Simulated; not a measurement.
# V2Bi2Br6, PBE +U: a self-consistent calculation at fixed positions

Program: an electronic-structure code (development build), plane waves with its own PAW datasets. The cell is a known structure type with other elements put in, at an estimated volume. It was generated, and needn't be a real material.

## Input

Lengths are in Å, energies in eV and positions fractional. Keys for the starting density, mixing and convergence are left out.

```yaml
crystal:
  lattice:
    - [3.696546, 6.402604, 0.0]
    - [-3.696546, 6.402604, 0.0]
    - [0.0, 0.0, 6.172305]
  atoms:
    - { symbol: V, position: [0.0, 0.0, 0.0] }
    - { symbol: V, position: [0.0, 0.0, 0.5] }
    - { symbol: Bi, position: [0.3333, 0.3334, 0.75] }
    - { symbol: Bi, position: [0.6666, 0.6667, 0.25] }
    - { symbol: Br, position: [0.16, 0.16, 0.25] }
    - { symbol: Br, position: [0.84, 0.32, 0.75] }
    - { symbol: Br, position: [0.68, 0.16, 0.25] }
    - { symbol: Br, position: [0.84, 0.84, 0.75] }
    - { symbol: Br, position: [0.16, 0.68, 0.25] }
    - { symbol: Br, position: [0.32, 0.84, 0.75] }
kpoints:
  mp_grid: { grid: [3, 3, 3], shift: [0.0, 0.0, 0.5] }
magnetization:
  spin_polarized: false
scf:
  occupations: { method: fermi_dirac }
  lower_state_search: "off"
hamiltonian:
  pseudopotentials: { kind: paw }
  xc: pbe
  hubbard: { projectors: atomic, sites: [{ species: V, l: d, u_eff: 5.85 }] }
basis:
  ecutwfc: 420
```

## Result

- Free energy: -47307.1049 eV per cell, -4730.7105 eV per atom (its zero depends on the PAW datasets)
- Energy extrapolated to zero smearing: -47306.8768 eV per cell
- Valence electrons: 98
- k-points at the start of the run: 8
- Spin: not polarised

Electrons near each atom are the smooth valence density's integral over a sphere (radii in Å: V 1.40, Bi 1.40, Br 1.40). The spheres may overlap, only waves up to 11 Å⁻¹ are summed, and the values aren't ionic charges.

| Atom | Electrons |
|---|---|
| V 1 | 12.07 |
| V 2 | 12.07 |
| Bi 3 | 12.54 |
| Bi 4 | 12.54 |
| Br 5 | 6.12 |
| Br 6 | 6.10 |
| Br 7 | 6.10 |
| Br 8 | 6.12 |
| Br 9 | 6.10 |
| Br 10 | 6.10 |

Eigenvalues of the Hubbard occupation matrices (for one spin):

- V 1 3d: 0.07 0.26 0.29 0.63 0.96
- V 2 3d: 0.07 0.26 0.29 0.63 0.96

Long-wave Fourier components of the smooth valence density, as its integral over the cell times exp(-iG·r), in electrons:

| h k l | d, Å | Re | Im |
|---|---|---|---|
| 0 1 0 | 6.403 | 17.8 | 0.00 |
| 1 0 0 | 6.403 | 17.8 | 0.00 |
| 1 1 0 | 6.403 | 17.8 | 0.00 |
| 0 1 1 | 4.444 | 11.2 | -0.01 |
| 0 1 -1 | 4.444 | -11.2 | 0.01 |
| 1 0 1 | 4.444 | 11.2 | 0.01 |
| 1 0 -1 | 4.444 | -11.2 | -0.01 |
| 1 1 1 | 4.444 | -11.1 | 0.00 |
| 1 1 -1 | 4.444 | 11.1 | 0.00 |
| 1 -1 0 | 3.696 | 30.2 | 0.01 |
| 1 2 0 | 3.696 | 30.0 | -0.01 |
| 2 1 0 | 3.696 | 30.0 | 0.01 |
| 0 2 0 | 3.201 | -0.40 | 0.01 |
| 2 0 0 | 3.201 | -0.40 | -0.01 |

A later search on this cell and these settings reached a state 6.5 meV per atom lower, so the state above isn't the ground state.
